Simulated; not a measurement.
# TeYb, a composed functional: a self-consistent calculation at fixed positions

Program: an electronic-structure code (development build), plane waves with its own PAW datasets. The cell matches entry 1010893 of the Crystallography Open Database, at 1.060 times its volume per atom.

## Input

Lengths are in Å, energies in eV and positions fractional. Keys for the starting density, mixing and convergence are left out.

```yaml
crystal:
  lattice:
    - [0.0, 3.231718, 3.231718]
    - [3.231718, 0.0, 3.231718]
    - [3.231718, 3.231718, 0.0]
  atoms:
    - { symbol: Te, position: [0.0, 0.0, 0.0] }
    - { symbol: Yb, position: [0.5, 0.5, 0.5] }
kpoints:
  mp_grid: { grid: [5, 5, 5], shift: [0.0, 0.0, 0.0] }
magnetization:
  spin_polarized: false
scf:
  occupations: { method: fermi_dirac, width: 0.0185 }
  lower_state_search: standard
hamiltonian:
  pseudopotentials: { kind: paw }
  xc: { exchange: r2scan, correlation: pbesol }
basis:
  ecutwfc: 500
```

## Result

- Free energy: -20825.4571 eV per cell, -10412.7285 eV per atom (its zero depends on the PAW datasets)
- Energy extrapolated to zero smearing: -20825.4565 eV per cell
- Valence electrons: 40
- k-points at the start of the run: 10
- Spin: not polarised

Electrons near each atom are the smooth valence density's integral over a sphere (radii in Å: Te 1.40, Yb 1.40). The spheres may overlap, only waves up to 11 Å⁻¹ are summed, and the values aren't ionic charges.

| Atom | Electrons |
|---|---|
| Te 1 | 14.26 |
| Yb 2 | 21.97 |

Long-wave Fourier components of the smooth valence density, as its integral over the cell times exp(-iG·r), in electrons:

| h k l | d, Å | Re | Im |
|---|---|---|---|
| 0 0 1 | 3.732 | -7.19 | 0.00 |
| 0 1 0 | 3.732 | -7.19 | 0.00 |
| 1 0 0 | 3.732 | -7.19 | 0.00 |
| 1 1 1 | 3.732 | -7.19 | 0.00 |
| 0 1 1 | 3.232 | 27.2 | 0.00 |
| 1 0 1 | 3.232 | 27.2 | 0.00 |
| 1 1 0 | 3.232 | 27.2 | 0.00 |
| 0 1 -1 | 2.285 | 20.7 | 0.00 |
| 1 0 -1 | 2.285 | 20.7 | 0.00 |
| 1 1 2 | 2.285 | 20.7 | 0.00 |
| 1 2 1 | 2.285 | 20.7 | 0.00 |
| 1 -1 0 | 2.285 | 20.7 | 0.00 |
| 2 1 1 | 2.285 | 20.7 | 0.00 |
| 0 1 2 | 1.949 | -6.04 | 0.00 |

This state isn't known to be the ground state.
